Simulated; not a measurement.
# CaSn3, r2SCAN: a self-consistent calculation at fixed positions

Program: an electronic-structure code (development build), plane waves with its own PAW datasets. The cell is strained, with displaced atoms. It was generated, and needn't be a real material.

## Input

Lengths are in Å, energies in eV and positions fractional. Keys for the starting density, mixing and convergence are left out.

```yaml
crystal:
  lattice:
    - [4.796954, -0.007353, -0.002946]
    - [-0.007353, 4.800818, -0.001065]
    - [-0.002946, -0.001065, 4.777052]
  atoms:
    - { symbol: Ca, position: [0.013954, 0.994659, 0.994211] }
    - { symbol: Sn, position: [0.009674, 0.482629, 0.525056] }
    - { symbol: Sn, position: [0.500652, 0.988307, 0.502777] }
    - { symbol: Sn, position: [0.495964, 0.513778, 0.024387] }
kpoints:
  mp_grid: { grid: [4, 4, 4], shift: [0.5, 0.5, 0.5] }
magnetization:
  spin_polarized: false
scf:
  occupations: { method: fermi_dirac }
  lower_state_search: "off"
hamiltonian:
  pseudopotentials: { kind: paw }
  xc: r2scan
basis:
  ecutwfc: 500
```

## Result

- Free energy: -19939.0579 eV per cell, -4984.7645 eV per atom (its zero depends on the PAW datasets)
- Energy extrapolated to zero smearing: -19939.0358 eV per cell
- Valence electrons: 52
- k-points at the start of the run: 32
- Spin: not polarised

Electrons near each atom are the smooth valence density's integral over a sphere (radii in Å: Ca 1.40, Sn 1.40). The spheres may overlap, only waves up to 11 Å⁻¹ are summed, and the values aren't ionic charges.

| Atom | Electrons |
|---|---|
| Ca 1 | 8.42 |
| Sn 2 | 12.17 |
| Sn 3 | 12.17 |
| Sn 4 | 12.17 |

Long-wave Fourier components of the smooth valence density, as the integral over the cell of the density times exp(-iG·r), in electrons:

| h k l | d, Å | Re | Im |
|---|---|---|---|
| 0 1 0 | 4.801 | -3.38 | 0.81 |
| 1 0 0 | 4.797 | -3.50 | -1.56 |
| 0 0 1 | 4.777 | -3.44 | 0.53 |
| 1 -1 0 | 3.398 | -2.87 | 2.48 |
| 1 1 0 | 3.388 | -2.91 | -1.94 |
| 0 1 -1 | 3.387 | -3.19 | 0.93 |
| 1 0 -1 | 3.387 | -2.79 | -3.12 |
| 0 1 1 | 3.385 | -2.68 | 1.64 |
| 1 0 1 | 3.383 | -2.65 | 2.58 |
| 1 -1 -1 | 2.770 | 27.5 | 0.61 |
| 1 -1 1 | 2.768 | 27.4 | -3.90 |
| 1 1 -1 | 2.765 | 27.6 | 2.42 |
| 1 1 1 | 2.762 | 27.5 | -2.12 |
| 0 2 0 | 2.400 | 23.7 | 1.55 |

This state isn't known to be the ground state.
